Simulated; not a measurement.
# Pd2H8Rb4, PBE: a self-consistent calculation at fixed positions

Program: an electronic-structure code (development build), plane waves with its own PAW datasets. The cell is a slab in vacuum. It was generated, and needn't be a real material.

## Input

Lengths are in Å, energies in eV and positions fractional. Keys for the starting density, mixing and convergence are left out.

```yaml
crystal:
  lattice:
    - [5.826938, 0.0, 0.0]
    - [0.143613, 8.451058, 0.0]
    - [0.0, 0.0, 17.041799]
  atoms:
    - { symbol: Pd, position: [0.991624, 0.004032, 0.200423] }
    - { symbol: Pd, position: [0.495929, 0.498247, 0.032487] }
    - { symbol: H, position: [0.214312, 0.011551, 0.279] }
    - { symbol: H, position: [0.699639, 0.502191, 0.30454] }
    - { symbol: H, position: [0.777011, 0.99562, 0.138731] }
    - { symbol: H, position: [0.303205, 0.502047, 0.099384] }
    - { symbol: H, position: [0.987425, 0.181261, 0.201632] }
    - { symbol: H, position: [0.501691, 0.694222, 0.033776] }
    - { symbol: H, position: [0.500489, 0.31746, 0.035563] }
    - { symbol: H, position: [0.016968, 0.809826, 0.209369] }
    - { symbol: Rb, position: [0.508265, 0.239046, 0.205825] }
    - { symbol: Rb, position: [0.519647, 0.755548, 0.205687] }
    - { symbol: Rb, position: [0.015883, 0.243844, 0.038822] }
    - { symbol: Rb, position: [0.983879, 0.744612, 0.02783] }
kpoints:
  mp_grid: { grid: [3, 2, 1], shift: [0.0, 0.5, 0.0] }
magnetization:
  spin_polarized: false
scf:
  occupations: { method: fermi_dirac }
  lower_state_search: "off"
hamiltonian:
  pseudopotentials: { kind: paw }
  xc: pbe
basis:
  ecutwfc: 420
```

## Result

- Free energy: -27141.3296 eV per cell, -1938.6664 eV per atom (its zero depends on the PAW datasets)
- Energy extrapolated to zero smearing: -27141.2260 eV per cell
- Valence electrons: 80
- k-points at the start of the run: 3
- Spin: not polarised

Electrons near each atom are the smooth valence density's integral over a sphere (radii in Å: Pd 1.40, H 0.66, Rb 1.40). The spheres may overlap, only waves up to 11 Å⁻¹ are summed, and the values aren't ionic charges.

| Atom | Electrons |
|---|---|
| Pd 1 | 17.67 |
| Pd 2 | 17.59 |
| H 3 | 0.59 |
| H 4 | 0.52 |
| H 5 | 0.69 |
| H 6 | 0.66 |
| H 7 | 0.77 |
| H 8 | 0.68 |
| H 9 | 0.75 |
| H 10 | 0.67 |
| Rb 11 | 7.46 |
| Rb 12 | 7.46 |
| Rb 13 | 7.45 |
| Rb 14 | 7.44 |

Long-wave Fourier components of the smooth valence density, as its integral over the cell times exp(-iG·r), in electrons:

| h k l | d, Å | Re | Im |
|---|---|---|---|
| 0 0 1 | 17.042 | 47.8 | -46.7 |
| 0 0 2 | 8.521 | 1.16 | -34.4 |
| 0 1 0 | 8.451 | 0.81 | -0.55 |
| 0 1 1 | 7.571 | -12.4 | -14.3 |
| 0 1 -1 | 7.571 | -10.6 | 14.1 |
| 0 1 2 | 6.000 | -31.5 | -3.51 |
| 0 1 -2 | 6.000 | -29.2 | 4.69 |
| 1 0 0 | 5.826 | -0.37 | 1.75 |
| 0 0 3 | 5.681 | 1.40 | 1.40 |
| 1 0 1 | 5.513 | -0.71 | -3.08 |
| 1 0 -1 | 5.513 | -4.75 | 2.96 |
| 1 1 0 | 4.835 | 30.4 | 0.87 |
| 1 0 2 | 4.809 | -6.70 | -3.66 |
| 1 0 -2 | 4.809 | -8.14 | -0.71 |

This state isn't known to be the ground state.
